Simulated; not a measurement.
# CuO6TeRe2, PBE: a self-consistent calculation at fixed positions

Program: an electronic-structure code (development build), plane waves with its own PAW datasets. The cell is disordered. It was generated, and needn't be a real material.

## Input

Lengths are in Å, energies in eV and positions fractional. Keys for the starting density, mixing and convergence are left out.

```yaml
crystal:
  lattice:
    - [5.468374, -1.254396, 0.701889]
    - [0.406894, 3.766528, 0.451432]
    - [0.317824, -0.403427, 4.691247]
  atoms:
    - { symbol: Cu, position: [0.359569, 0.169736, 0.359351] }
    - { symbol: O, position: [0.982659, 0.935425, 0.239502] }
    - { symbol: O, position: [0.763987, 0.190417, 0.21246] }
    - { symbol: O, position: [0.871799, 0.782891, 0.931105] }
    - { symbol: O, position: [0.579288, 0.391214, 0.864927] }
    - { symbol: Te, position: [0.623701, 0.908271, 0.667761] }
    - { symbol: O, position: [0.654091, 0.563808, 0.321214] }
    - { symbol: O, position: [0.125435, 0.051727, 0.769683] }
    - { symbol: Re, position: [0.210904, 0.561784, 0.974923] }
    - { symbol: Re, position: [0.958985, 0.465741, 0.540809] }
kpoints:
  mp_grid: { grid: [4, 5, 4], shift: [0.5, 0.0, 0.0] }
magnetization:
  spin_polarized: false
scf:
  occupations: { method: fermi_dirac }
  lower_state_search: "off"
hamiltonian:
  pseudopotentials: { kind: paw }
  xc: pbe
basis:
  ecutwfc: 420
```

## Result

- Free energy: -38720.4754 eV per cell, -3872.0475 eV per atom (its zero depends on the PAW datasets)
- Energy extrapolated to zero smearing: -38720.3766 eV per cell
- Valence electrons: 101
- k-points at the start of the run: 40
- Spin: not polarised

Electrons near each atom are the smooth valence density's integral over a sphere (radii in Å: Cu 1.40, O 0.95, Te 1.40, Re 1.40). The spheres may overlap, only waves up to 11 Å⁻¹ are summed, and the values aren't ionic charges.

| Atom | Electrons |
|---|---|
| Cu 1 | 18.76 |
| O 2 | 5.63 |
| O 3 | 5.59 |
| O 4 | 5.65 |
| O 5 | 5.72 |
| Te 6 | 14.61 |
| O 7 | 5.65 |
| O 8 | 5.63 |
| Re 9 | 13.63 |
| Re 10 | 13.76 |

Long-wave Fourier components of the smooth valence density, as its integral over the cell times exp(-iG·r), in electrons:

| h k l | d, Å | Re | Im |
|---|---|---|---|
| 1 0 0 | 5.496 | -0.06 | 0.20 |
| 0 0 1 | 4.607 | -8.37 | -1.38 |
| 1 0 1 | 3.971 | -0.90 | -2.01 |
| 0 1 0 | 3.788 | 1.31 | -6.81 |
| 1 -1 0 | 3.296 | 3.00 | -7.81 |
| 1 0 -1 | 3.210 | 11.2 | -5.68 |
| 0 1 1 | 3.021 | -20.0 | 8.79 |
| 1 1 0 | 2.967 | -16.8 | 8.33 |
| 0 1 -1 | 2.840 | 6.42 | 12.0 |
| 1 -1 1 | 2.778 | -11.0 | 1.34 |
| 2 0 0 | 2.748 | -2.17 | -0.48 |
| 1 1 1 | 2.705 | 22.9 | 10.6 |
| 2 0 1 | 2.618 | 10.8 | -2.87 |
| 1 -1 -1 | 2.593 | 16.0 | 11.7 |

This state isn't known to be the ground state.
